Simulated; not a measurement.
# Li4Pd2Sn2, PBE: a self-consistent calculation at fixed positions

Program: an electronic-structure code (development build), plane waves with its own PAW datasets. The cell is a known structure type with other elements put in, at an estimated volume. It was generated, and needn't be a real material.

## Input

Lengths are in Å, energies in eV and positions fractional. Keys for the starting density, mixing and convergence are left out.

```yaml
crystal:
  lattice:
    - [0.0, 3.22894316, 3.22894316]
    - [3.22894316, 0.0, 3.22894316]
    - [6.45788633, 6.45788633, 0.0]
  atoms:
    - { symbol: Li, position: [0.5, 0.5, 0.25] }
    - { symbol: Li, position: [0.5, 0.5, 0.75] }
    - { symbol: Pd, position: [0.75, 0.75, 0.375] }
    - { symbol: Pd, position: [0.75, 0.75, 0.875] }
    - { symbol: Li, position: [0.25, 0.25, 0.125] }
    - { symbol: Li, position: [0.25, 0.25, 0.625] }
    - { symbol: Sn, position: [0.0, 0.0, 0.0] }
    - { symbol: Sn, position: [0.0, 0.0, 0.5] }
kpoints:
  mp_grid: { grid: [5, 5, 3], shift: [0.0, 0.0, 0.0] }
magnetization:
  spin_polarized: false
scf:
  occupations: { method: methfessel_paxton, width: 0.0139 }
hamiltonian:
  pseudopotentials: { kind: paw }
  xc: pbe
basis:
  ecutwfc: 420
```

## Result

- Free energy: -26817.4567 eV per cell, -3352.1821 eV per atom (its zero depends on the PAW datasets)
- Energy extrapolated to zero smearing: -26817.4567 eV per cell
- Valence electrons: 76
- k-points at the start of the run: 24
- Spin: not polarised

Electrons near each atom are the smooth valence density's integral over a sphere (radii in Å: Li 1.40, Pd 1.40, Sn 1.40). The spheres may overlap, only waves up to 11 Å⁻¹ are summed, and the values aren't ionic charges.

| Atom | Electrons |
|---|---|
| Li 1 | 2.73 |
| Li 2 | 2.73 |
| Pd 3 | 17.28 |
| Pd 4 | 17.28 |
| Li 5 | 2.76 |
| Li 6 | 2.76 |
| Sn 7 | 12.29 |
| Sn 8 | 12.29 |

Long-wave Fourier components of the smooth valence density, as the integral over the cell of the density times exp(-iG·r), in electrons:

| h k l | d, Å | Re | Im |
|---|---|---|---|
| 0 0 2 | 3.728 | 15.0 | 22.8 |
| 0 1 0 | 3.728 | 15.0 | 22.8 |
| 1 0 0 | 3.728 | 15.0 | 22.8 |
| 1 1 2 | 3.728 | 15.0 | -22.8 |
| 1 1 0 | 3.229 | -7.31 | 0.01 |
| 0 1 2 | 3.229 | -7.32 | 0.00 |
| 1 0 2 | 3.229 | -7.32 | 0.00 |
| 0 1 -2 | 2.283 | 36.3 | 0.00 |
| 1 0 -2 | 2.283 | 36.3 | 0.00 |
| 1 1 4 | 2.283 | 36.3 | 0.00 |
| 1 2 2 | 2.283 | 36.3 | 0.00 |
| 1 -1 0 | 2.283 | 36.3 | 0.00 |
| 2 1 2 | 2.283 | 36.3 | 0.00 |
| 1 1 -2 | 1.947 | 7.09 | 11.2 |

This state isn't known to be the ground state.
